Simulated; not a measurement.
# Al4Li9, r2SCAN: a self-consistent calculation at fixed positions

Program: an electronic-structure code (development build), plane waves with its own PAW datasets. The cell is a slab in vacuum. It was generated, and needn't be a real material.

## Input

Lengths are in Å, energies in eV and positions fractional. Keys for the starting density, mixing and convergence are left out.

```yaml
crystal:
  lattice:
    - [5.467703, 0.0, 0.0]
    - [2.319898, -9.413798, 0.0]
    - [0.0, 0.0, 15.605323]
  atoms:
    - { symbol: Al, position: [0.241425, 0.668235, 0.092615] }
    - { symbol: Al, position: [0.82312, 0.23362, 0.181244] }
    - { symbol: Al, position: [0.973135, 0.692903, 0.247808] }
    - { symbol: Al, position: [0.043705, 0.233058, 0.033365] }
    - { symbol: Li, position: [0.013238, 0.951037, 0.142612] }
    - { symbol: Li, position: [0.649656, 0.792424, 0.105901] }
    - { symbol: Li, position: [0.404856, 0.115619, 0.165599] }
    - { symbol: Li, position: [0.204192, 0.400591, 0.206989] }
    - { symbol: Li, position: [0.863714, 0.512977, 0.063863] }
    - { symbol: Li, position: [0.579698, 0.534376, 0.224585] }
    - { symbol: Li, position: [0.495477, 0.360428, 0.058152] }
    - { symbol: Li, position: [0.359462, 0.808778, 0.2585] }
    - { symbol: Li, position: [0.660794, 0.081061, 0.020301] }
kpoints:
  mp_grid: { grid: [4, 2, 1], shift: [0.5, 0.5, 0.0] }
magnetization:
  spin_polarized: false
scf:
  occupations: { method: cold, width: 0.0785 }
  lower_state_search: "off"
hamiltonian:
  pseudopotentials: { kind: paw }
  xc: r2scan
basis:
  ecutwfc: 500
```

## Result

- Free energy: -4003.5377 eV per cell, -307.9644 eV per atom (its zero depends on the PAW datasets)
- Energy extrapolated to zero smearing: -4003.5386 eV per cell
- Valence electrons: 39
- k-points at the start of the run: 4
- Spin: not polarised

Electrons near each atom are the smooth valence density's integral over a sphere (radii in Å: Al 1.40, Li 1.40). The spheres may overlap, only waves up to 11 Å⁻¹ are summed, and the values aren't ionic charges.

| Atom | Electrons |
|---|---|
| Al 1 | 1.80 |
| Al 2 | 1.87 |
| Al 3 | 1.79 |
| Al 4 | 1.83 |
| Li 5 | 2.59 |
| Li 6 | 2.55 |
| Li 7 | 2.55 |
| Li 8 | 2.51 |
| Li 9 | 2.52 |
| Li 10 | 2.53 |
| Li 11 | 2.58 |
| Li 12 | 2.49 |
| Li 13 | 2.43 |

Long-wave Fourier components of the smooth valence density, as its integral over the cell times exp(-iG·r), in electrons:

| h k l | d, Å | Re | Im |
|---|---|---|---|
| 0 0 1 | 15.605 | 21.4 | -25.3 |
| 0 1 0 | 9.414 | -2.40 | -0.53 |
| 0 1 1 | 8.061 | 1.81 | -1.28 |
| 0 1 -1 | 8.061 | -2.50 | -5.58 |
| 0 0 2 | 7.803 | -3.17 | -19.2 |
| 0 1 2 | 6.007 | 0.09 | -4.37 |
| 0 1 -2 | 6.007 | 2.76 | -4.87 |
| 1 0 0 | 5.309 | -1.53 | 0.76 |
| 0 0 3 | 5.202 | -5.00 | -3.26 |
| 1 1 0 | 5.186 | 0.50 | 0.53 |
| 1 0 1 | 5.026 | -1.83 | 3.51 |
| 1 0 -1 | 5.026 | 0.42 | 1.17 |
| 1 1 1 | 4.921 | -0.82 | 0.56 |
| 1 1 -1 | 4.921 | 0.04 | 2.01 |

This state isn't known to be the ground state.
